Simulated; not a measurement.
# WB2, r2SCAN with spin-orbit coupling: a self-consistent calculation at fixed positions

Program: an electronic-structure code (development build), plane waves with its own PAW datasets. The cell is a known structure type with other elements put in, at an estimated volume. It was generated, and needn't be a real material.

## Input

Lengths are in Å, energies in eV and positions fractional. Keys for the starting density, mixing and convergence are left out.

```yaml
crystal:
  lattice:
    - [0.0, 2.705115, 0.0]
    - [2.705115, 0.0, 0.0]
    - [1.352558, 1.352558, -3.31823]
  atoms:
    - { symbol: W, position: [0.0, 0.0, 0.0] }
    - { symbol: B, position: [0.333, 0.333, 0.334] }
    - { symbol: B, position: [0.667, 0.667, 0.666] }
kpoints:
  mp_grid: { grid: [7, 7, 5], shift: [0.0, 0.0, 0.0] }
magnetization:
  noncollinear: true
  spin_orbit: true
scf:
  occupations: { method: fermi_dirac }
hamiltonian:
  pseudopotentials: { kind: paw_fr }
  xc: r2scan
basis:
  ecutwfc: 500
```

## Result

- Free energy: -10683.2158 eV per cell, -3561.0719 eV per atom (its zero depends on the PAW datasets)
- Energy extrapolated to zero smearing: -10683.1958 eV per cell
- Valence electrons: 20
- k-points at the start of the run: 72
- Spin: spinor wavefunctions, with every site's spin moment under 0.01 μB

Electrons near each atom are the smooth valence density's integral over a sphere (radii in Å: W 1.40, B 1.15). The spheres may overlap, only waves up to 11 Å⁻¹ are summed, and the values aren't ionic charges.

| Atom | Electrons |
|---|---|
| W 1 | 13.74 |
| B 2 | 3.34 |
| B 3 | 3.34 |

Long-wave Fourier components of the smooth valence density, as its integral over the cell times exp(-iG·r), in electrons:

| h k l | d, Å | Re | Im |
|---|---|---|---|
| 0 0 1 | 3.318 | 6.69 | 0.00 |
| 0 1 0 | 2.505 | 4.88 | 0.00 |
| 0 1 1 | 2.505 | 4.88 | 0.00 |
| 1 0 0 | 2.505 | 4.88 | 0.00 |
| 1 0 1 | 2.505 | 4.88 | 0.00 |
| 1 1 1 | 1.913 | 4.36 | 0.00 |
| 1 -1 0 | 1.913 | 4.37 | 0.00 |
| 0 1 2 | 1.712 | 3.11 | 0.00 |
| 0 1 -1 | 1.712 | 3.11 | 0.00 |
| 1 0 2 | 1.712 | 3.11 | 0.00 |
| 1 0 -1 | 1.712 | 3.11 | 0.00 |
| 0 0 2 | 1.659 | 2.27 | 0.00 |
| 1 1 0 | 1.657 | 2.32 | 0.00 |
| 1 1 2 | 1.657 | 2.32 | 0.00 |

This state isn't known to be the ground state.
